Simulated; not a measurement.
# Br6Ir2, r2SCAN: a self-consistent calculation at fixed positions

Program: an electronic-structure code (development build), plane waves with its own PAW datasets. The cell is a slab in vacuum. It was generated, and needn't be a real material.

## Input

Lengths are in Å, energies in eV and positions fractional. Keys for the starting density, mixing and convergence are left out.

```yaml
crystal:
  lattice:
    - [6.31579, 0.0, 0.0]
    - [1.976682, 6.067218, 0.0]
    - [0.0, 0.0, 21.00969381]
  atoms:
    - { symbol: Br, position: [0.264895, 0.491415, 0.41718387] }
    - { symbol: Br, position: [0.783501, 0.011322, 0.40457515] }
    - { symbol: Br, position: [0.798109, 0.065736, 0.58487238] }
    - { symbol: Br, position: [0.231541, 0.579832, 0.59164795] }
    - { symbol: Ir, position: [0.033502, 0.220074, 0.41255115] }
    - { symbol: Ir, position: [0.018657, 0.331755, 0.59542485] }
    - { symbol: Br, position: [0.776032, 0.554833, 0.49531947] }
    - { symbol: Br, position: [0.26723, 0.037631, 0.51105135] }
kpoints:
  mp_grid: { grid: [3, 3, 1], shift: [0.5, 0.0, 0.0] }
magnetization:
  spin_polarized: false
scf:
  occupations: { method: fermi_dirac }
  lower_state_search: "off"
hamiltonian:
  pseudopotentials: { kind: paw }
  xc: r2scan
efield:
  axis: 3
  dipole_correction: true
basis:
  ecutwfc: 500
```

## Result

- Free energy: -40650.1911 eV per cell, -5081.2739 eV per atom (its zero depends on the PAW datasets)
- Energy extrapolated to zero smearing: -40649.9570 eV per cell
- Valence electrons: 76
- k-points at the start of the run: 5
- Spin: not polarised

Electrons near each atom are the smooth valence density's integral over a sphere (radii in Å: Br 1.40, Ir 1.40). The spheres may overlap, only waves up to 11 Å⁻¹ are summed, and the values aren't ionic charges.

| Atom | Electrons |
|---|---|
| Br 1 | 5.99 |
| Br 2 | 6.07 |
| Br 3 | 6.02 |
| Br 4 | 6.08 |
| Ir 5 | 15.57 |
| Ir 6 | 15.60 |
| Br 7 | 5.90 |
| Br 8 | 5.94 |

Long-wave Fourier components of the smooth valence density, as the integral over the cell of the density times exp(-iG·r), in electrons:

| h k l | d, Å | Re | Im |
|---|---|---|---|
| 0 0 1 | 21.010 | -65.2 | 0.91 |
| 0 0 2 | 10.505 | 37.6 | -1.14 |
| 0 0 3 | 7.003 | -4.78 | 0.44 |
| 0 1 0 | 6.067 | -4.13 | -26.8 |
| 1 0 0 | 6.005 | 32.0 | -5.11 |
| 0 1 1 | 5.829 | 2.57 | 17.0 |
| 0 1 -1 | 5.829 | 4.26 | 27.5 |
| 1 0 1 | 5.774 | -26.1 | 5.79 |
| 1 0 -1 | 5.774 | -27.0 | 2.91 |
| 0 1 2 | 5.254 | 0.07 | -2.54 |
| 0 1 -2 | 5.254 | -3.20 | -18.5 |
| 0 0 4 | 5.252 | -20.9 | 0.84 |
| 1 0 2 | 5.213 | 12.3 | -4.32 |
| 1 0 -2 | 5.213 | 13.2 | -0.42 |

This state isn't known to be the ground state.
